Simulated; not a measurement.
# ClLuO4Bi2, LDA with spin-orbit coupling: a self-consistent calculation at fixed positions

Program: an electronic-structure code (development build), plane waves with its own PAW datasets. The cell is a known structure type with other elements put in, at an estimated volume, with no exact symmetry. It was generated, and needn't be a real material.

## Input

Lengths are in Å, energies in eV and positions fractional. Keys for the starting density, mixing and convergence are left out.

```yaml
crystal:
  lattice:
    - [3.78710441, -0.0065688, 0.06281948]
    - [-0.0065688, 3.73476678, 0.03820791]
    - [0.14551372, 0.08850483, 8.76475105]
  atoms:
    - { symbol: Cl, position: [0.002226, 0.02622, 0.508493] }
    - { symbol: Lu, position: [0.994021, 0.013882, 0.003557] }
    - { symbol: O, position: [0.525378, 0.005057, 0.846781] }
    - { symbol: O, position: [0.993599, 0.510665, 0.83366] }
    - { symbol: O, position: [0.50877, 0.008787, 0.153373] }
    - { symbol: O, position: [0.004322, 0.508204, 0.155734] }
    - { symbol: Bi, position: [0.512466, 0.519238, 0.722758] }
    - { symbol: Bi, position: [0.483218, 0.500275, 0.28125] }
kpoints:
  mp_grid: { grid: [5, 5, 2], shift: [0.5, 0.0, 0.0] }
magnetization:
  noncollinear: true
  spin_orbit: true
scf:
  occupations: { method: fermi_dirac, width: 0.0199 }
hamiltonian:
  pseudopotentials: { kind: paw_fr }
  xc: lda
basis:
  ecutwfc: 420
```

## Result

- Free energy: -42031.4283 eV per cell, -5253.9285 eV per atom (its zero depends on the PAW datasets)
- Energy extrapolated to zero smearing: -42031.4283 eV per cell
- Valence electrons: 86
- k-points at the start of the run: 26
- Spin: spinor wavefunctions, with every site's spin moment under 0.01 μB

Electrons near each atom are the smooth valence density's integral over a sphere (radii in Å: Cl 1.28, Lu 1.40, O 0.95, Bi 1.40). The spheres may overlap, only waves up to 11 Å⁻¹ are summed, and the values aren't ionic charges.

| Atom | Electrons |
|---|---|
| Cl 1 | 6.16 |
| Lu 2 | 23.06 |
| O 3 | 5.72 |
| O 4 | 5.73 |
| O 5 | 5.72 |
| O 6 | 5.71 |
| Bi 7 | 13.00 |
| Bi 8 | 12.89 |

Long-wave Fourier components of the smooth valence density, as its integral over the cell times exp(-iG·r), in electrons:

| h k l | d, Å | Re | Im |
|---|---|---|---|
| 0 0 1 | 8.760 | 24.9 | 0.12 |
| 0 0 2 | 4.380 | -2.65 | -1.27 |
| 1 0 0 | 3.785 | 4.83 | 1.55 |
| 0 1 0 | 3.734 | 4.66 | -1.09 |
| 1 0 1 | 3.518 | 15.2 | 1.41 |
| 0 1 1 | 3.461 | 17.0 | -1.41 |
| 1 0 -1 | 3.434 | 19.6 | 1.48 |
| 0 1 -1 | 3.410 | 19.3 | -0.70 |
| 0 0 3 | 2.920 | 4.31 | -1.77 |
| 1 0 2 | 2.912 | 33.4 | -1.27 |
| 0 1 2 | 2.871 | 34.6 | -4.13 |
| 1 0 -2 | 2.818 | 32.7 | 1.98 |
| 0 1 -2 | 2.813 | 33.9 | -1.75 |
| 1 -1 0 | 2.664 | 15.9 | 3.45 |

This state isn't known to be the ground state.
